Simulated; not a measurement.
# Ag4I4, r2SCAN with spin-orbit coupling: a self-consistent calculation at fixed positions

Program: an electronic-structure code (development build), plane waves with its own PAW datasets. The cell is a known structure type with other elements put in, at an estimated volume. It was generated, and needn't be a real material.

## Input

Lengths are in Å, energies in eV and positions fractional. Keys for the starting density, mixing and convergence are left out.

```yaml
crystal:
  lattice:
    - [4.373289, 0.0, 0.0]
    - [0.0, 4.373289, 0.0]
    - [0.0, 0.0, 13.803506]
  atoms:
    - { symbol: Ag, position: [0.0, 0.0, 0.0] }
    - { symbol: Ag, position: [0.5, 0.0, 0.5] }
    - { symbol: Ag, position: [0.5, 0.5, 0.0] }
    - { symbol: Ag, position: [0.0, 0.5, 0.5] }
    - { symbol: I, position: [0.25, 0.25, 0.153] }
    - { symbol: I, position: [0.25, 0.25, 0.653] }
    - { symbol: I, position: [0.75, 0.75, 0.347] }
    - { symbol: I, position: [0.75, 0.75, 0.847] }
kpoints:
  mp_grid: { grid: [4, 4, 2], shift: [0.5, 0.5, 0.0] }
magnetization:
  noncollinear: true
  spin_orbit: true
scf:
  occupations: { method: fermi_dirac }
hamiltonian:
  pseudopotentials: { kind: paw_fr }
  xc: r2scan
basis:
  ecutwfc: 500
```

## Result

- Free energy: -60450.8047 eV per cell, -7556.3506 eV per atom (its zero depends on the PAW datasets)
- Energy extrapolated to zero smearing: -60450.8047 eV per cell
- Valence electrons: 144
- k-points at the start of the run: 6
- Spin: spinor wavefunctions, with every site's spin moment under 0.01 μB

Electrons near each atom are the smooth valence density's integral over a sphere (radii in Å: Ag 1.40, I 1.40). The spheres may overlap, only waves up to 11 Å⁻¹ are summed, and the values aren't ionic charges.

| Atom | Electrons |
|---|---|
| Ag 1 | 18.06 |
| Ag 2 | 18.06 |
| Ag 3 | 18.06 |
| Ag 4 | 18.06 |
| I 5 | 15.14 |
| I 6 | 15.14 |
| I 7 | 15.14 |
| I 8 | 15.14 |

Long-wave Fourier components of the smooth valence density, as the integral over the cell of the density times exp(-iG·r), in electrons:

| h k l | d, Å | Re | Im |
|---|---|---|---|
| 0 0 2 | 6.902 | 48.6 | 0.00 |
| 0 1 2 | 3.694 | -44.4 | 0.00 |
| 0 1 -2 | 3.694 | 44.4 | 0.00 |
| 1 0 2 | 3.694 | -44.4 | 0.00 |
| 1 0 -2 | 3.694 | 44.4 | 0.00 |
| 0 0 4 | 3.451 | 20.6 | 0.00 |
| 1 1 0 | 3.092 | -41.3 | 0.00 |
| 1 -1 0 | 3.092 | 41.3 | 0.00 |
| 1 1 1 | 3.018 | 50.7 | 0.00 |
| 1 1 -1 | 3.018 | 50.7 | 0.00 |
| 1 -1 1 | 3.018 | 50.7 | 0.00 |
| 1 -1 -1 | 3.018 | 50.7 | 0.00 |
| 1 1 2 | 2.822 | 13.1 | 0.00 |
| 1 1 -2 | 2.822 | 13.1 | 0.00 |

This state isn't known to be the ground state.
